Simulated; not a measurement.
# Mg2In2, r2SCAN: a self-consistent calculation at fixed positions

Program: an electronic-structure code (development build), plane waves with its own PAW datasets. The cell is a known structure type with other elements put in, at an estimated volume, with no exact symmetry. It was generated, and needn't be a real material.

## Input

Lengths are in Å, energies in eV and positions fractional. Keys for the starting density, mixing and convergence are left out.

```yaml
crystal:
  lattice:
    - [4.52742825, -0.00926679, 0.13373784]
    - [-0.00926679, 4.75103743, 0.07300849]
    - [0.12824801, 0.0700112, 4.38797981]
  atoms:
    - { symbol: Mg, position: [0.894194, 0.500677, 0.467051] }
    - { symbol: Mg, position: [0.585585, 0.992962, 0.523078] }
    - { symbol: In, position: [0.015109, 0.994082, 0.075045] }
    - { symbol: In, position: [0.602285, 0.423294, 0.014096] }
kpoints:
  mp_grid: { grid: [4, 4, 4], shift: [0.0, 0.0, 0.0] }
magnetization:
  spin_polarized: false
scf:
  occupations: { method: tetrahedron }
  lower_state_search: "off"
hamiltonian:
  pseudopotentials: { kind: paw }
  xc: r2scan
basis:
  ecutwfc: 500
```

## Result

- Free energy: -15075.1181 eV per cell, -3768.7795 eV per atom (its zero depends on the PAW datasets)
- Valence electrons: 46
- k-points at the start of the run: 36
- Spin: not polarised

Electrons near each atom are the smooth valence density's integral over a sphere (radii in Å: Mg 1.40, In 1.40). The spheres may overlap, only waves up to 11 Å⁻¹ are summed, and the values aren't ionic charges.

| Atom | Electrons |
|---|---|
| Mg 1 | 9.10 |
| Mg 2 | 8.92 |
| In 3 | 11.53 |
| In 4 | 11.63 |

Long-wave Fourier components of the smooth valence density, as the integral over the cell of the density times exp(-iG·r), in electrons:

| h k l | d, Å | Re | Im |
|---|---|---|---|
| 0 1 0 | 4.749 | 1.12 | -3.93 |
| 1 0 0 | 4.521 | 1.34 | 14.5 |
| 0 0 1 | 4.381 | 2.47 | -5.87 |
| 1 -1 0 | 3.284 | -0.18 | -9.04 |
| 0 1 1 | 3.272 | -0.24 | -4.31 |
| 1 1 0 | 3.266 | 4.03 | -2.80 |
| 1 0 1 | 3.243 | 1.79 | -9.26 |
| 0 1 -1 | 3.171 | 0.19 | -3.28 |
| 1 0 -1 | 3.058 | 0.78 | 0.94 |
| 1 1 1 | 2.703 | 22.2 | -4.04 |
| 1 -1 1 | 2.654 | 17.0 | -9.33 |
| 1 -1 -1 | 2.601 | 21.3 | -3.27 |
| 1 1 -1 | 2.541 | 24.1 | 2.69 |
| 0 2 0 | 2.375 | 21.8 | 5.77 |

This state isn't known to be the ground state.
